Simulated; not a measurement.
# V2Pb2O2, PBE +U with spin-orbit coupling: a self-consistent calculation at fixed positions

Program: an electronic-structure code (development build), plane waves with its own PAW datasets. The cell is a known structure type with other elements put in, then strained and with its atoms displaced. It was generated, and needn't be a real material.

## Input

Lengths are in Å, energies in eV and positions fractional. Keys for the starting density, mixing and convergence are left out.

```yaml
crystal:
  lattice:
    - [3.93797, -0.012151, 0.0054]
    - [-0.010608, 3.4339, 0.00371]
    - [0.0113, 0.008892, 8.26148]
  atoms:
    - { symbol: V, position: [0.005375, 0.504579, 0.101553], spin: 2, spin_axis: [0.00137, 0.00108, 1.0] }
    - { symbol: V, position: [0.500214, 0.006042, 0.88423], spin: 2, spin_axis: [0.00137, 0.00108, 1.0] }
    - { symbol: Pb, position: [0.00607, 0.974148, 0.335267] }
    - { symbol: Pb, position: [0.48389, 0.492855, 0.670516] }
    - { symbol: O, position: [0.994538, 0.007218, 0.951164] }
    - { symbol: O, position: [0.49609, 0.506891, 0.046423] }
kpoints:
  mp_grid: { grid: [5, 5, 2], shift: [0.5, 0.5, 0.0] }
magnetization:
  noncollinear: true
  spin_orbit: true
scf:
  occupations: { method: fermi_dirac }
hamiltonian:
  pseudopotentials: { kind: paw_fr }
  xc: pbe
  hubbard:
    sites: [{ species: V, l: d, u_eff: 4.59 }]
    projectors: all-electron-ortho-atomic
basis:
  ecutwfc: 420
```

## Result

- Free energy: -30842.5088 eV per cell, -5140.4181 eV per atom (its zero depends on the PAW datasets)
- Energy extrapolated to zero smearing: -30842.4762 eV per cell
- Valence electrons: 66
- k-points at the start of the run: 50
- Spin: spinor wavefunctions
- Total spin moment of the cell: about (-5.6, -0.1, 0.1) μB

Electrons near each atom are the smooth valence density's integral over a sphere (radii in Å: V 1.40, Pb 1.40, O 0.95). The spheres may overlap, only waves up to 11 Å⁻¹ are summed, and the values aren't ionic charges. The spin moments are the program's own, under a smooth weight round each atom that overlaps its neighbours', so an atom can show some of a neighbour's spin and they needn't add up to the total.

| Atom | Electrons | Spin moment (x, y, z), μB |
|---|---|---|
| V 1 | 12.53 | -2.23, -0.03, -0.07 |
| V 2 | 12.55 | -2.26, -0.01, 0.18 |
| Pb 3 | 12.12 | -0.08, 0.00, 0.00 |
| Pb 4 | 12.19 | -0.09, 0.00, 0.00 |
| O 5 | 5.73 | -0.29, 0.00, 0.01 |
| O 6 | 5.72 | -0.27, 0.00, 0.00 |

Eigenvalues of the Hubbard occupation matrices (spin and orbital together):

- V 1 3d: 0.05 0.05 0.05 0.13 0.16 0.21 0.25 0.84 0.90 0.95
- V 2 3d: 0.04 0.05 0.06 0.14 0.15 0.21 0.26 0.87 0.90 0.95

Long-wave Fourier components of the smooth valence density, as its integral over the cell times exp(-iG·r), in electrons:

| h k l | d, Å | Re | Im |
|---|---|---|---|
| 0 0 1 | 8.261 | 17.3 | 1.15 |
| 0 0 2 | 4.131 | 2.71 | 0.85 |
| 1 0 0 | 3.938 | 0.01 | -1.58 |
| 1 0 1 | 3.558 | 0.40 | -23.6 |
| 1 0 -1 | 3.551 | -0.03 | 24.4 |
| 0 1 0 | 3.434 | -0.09 | 0.90 |
| 0 1 1 | 3.173 | 1.19 | -0.31 |
| 0 1 -1 | 3.168 | -2.62 | -0.76 |
| 1 0 2 | 2.854 | 0.99 | 1.84 |
| 1 0 -2 | 2.846 | 2.55 | -0.89 |
| 0 0 3 | 2.754 | 11.6 | -1.59 |
| 0 1 2 | 2.643 | -1.39 | 30.0 |
| 0 1 -2 | 2.638 | -0.52 | -30.6 |
| 1 -1 0 | 2.596 | 5.59 | -0.56 |

This state isn't known to be the ground state.
